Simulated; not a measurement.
# NS2Cl6Sb, a composed functional: a self-consistent calculation at fixed positions

Program: an electronic-structure code (development build), plane waves with its own PAW datasets. The cell is disordered. It was generated, and needn't be a real material.

## Input

Lengths are in Å, energies in eV and positions fractional. Keys for the starting density, mixing and convergence are left out.

```yaml
crystal:
  lattice:
    - [5.978194, 0.585753, 0.269554]
    - [1.240942, 6.179783, 1.514371]
    - [-0.562844, 0.176122, 7.367352]
  atoms:
    - { symbol: "N", position: [0.99387, 0.725594, 0.931469] }
    - { symbol: S, position: [0.154738, 0.973626, 0.558246] }
    - { symbol: S, position: [0.433679, 0.979172, 0.904175] }
    - { symbol: Cl, position: [0.453057, 0.115315, 0.262558] }
    - { symbol: Cl, position: [0.771361, 0.669261, 0.249365] }
    - { symbol: Sb, position: [0.633718, 0.311434, 0.585714] }
    - { symbol: Cl, position: [0.945571, 0.246834, 0.127374] }
    - { symbol: Cl, position: [0.237854, 0.754324, 0.239919] }
    - { symbol: Cl, position: [0.459711, 0.499411, 0.946499] }
    - { symbol: Cl, position: [0.706076, 0.78248, 0.617141] }
kpoints:
  mp_grid: { grid: [3, 3, 3], shift: [0.0, 0.5, 0.5] }
magnetization:
  spin_polarized: false
scf:
  occupations: { method: cold, width: 0.1369 }
  lower_state_search: "off"
hamiltonian:
  pseudopotentials: { kind: paw }
  xc: { exchange: r2scan, correlation: pbesol }
basis:
  ecutwfc: 500
```

## Result

- Free energy: -15215.9403 eV per cell, -1521.5940 eV per atom (its zero depends on the PAW datasets)
- Energy extrapolated to zero smearing: -15215.9417 eV per cell
- Valence electrons: 74
- k-points at the start of the run: 14
- Spin: not polarised

Electrons near each atom are the smooth valence density's integral over a sphere (radii in Å: N 1.02, S 1.32, Cl 1.28, Sb 1.40). The spheres may overlap, only waves up to 11 Å⁻¹ are summed, and the values aren't ionic charges.

| Atom | Electrons |
|---|---|
| N 1 | 3.98 |
| S 2 | 4.70 |
| S 3 | 4.68 |
| Cl 4 | 5.98 |
| Cl 5 | 5.97 |
| Sb 6 | 12.42 |
| Cl 7 | 5.96 |
| Cl 8 | 5.97 |
| Cl 9 | 5.96 |
| Cl 10 | 6.01 |

Long-wave Fourier components of the smooth valence density, as its integral over the cell times exp(-iG·r), in electrons:

| h k l | d, Å | Re | Im |
|---|---|---|---|
| 0 0 1 | 7.132 | -2.03 | -3.51 |
| 0 1 0 | 5.982 | 1.18 | 1.20 |
| 1 0 0 | 5.715 | -11.3 | 7.87 |
| 0 1 1 | 5.317 | -1.29 | 4.55 |
| 1 1 0 | 4.973 | 6.62 | -0.81 |
| 1 0 -1 | 4.713 | 10.5 | -3.44 |
| 1 1 1 | 4.339 | -8.99 | 4.56 |
| 1 0 1 | 4.243 | -0.14 | -14.2 |
| 0 1 -1 | 4.088 | -5.10 | 6.59 |
| 1 1 -1 | 3.861 | -0.15 | -5.46 |
| 1 -1 0 | 3.611 | -2.85 | -15.6 |
| 0 0 2 | 3.566 | 1.32 | -10.7 |
| 1 -1 -1 | 3.561 | -2.57 | 4.62 |
| 0 1 2 | 3.490 | -12.6 | -5.45 |

This state isn't known to be the ground state.
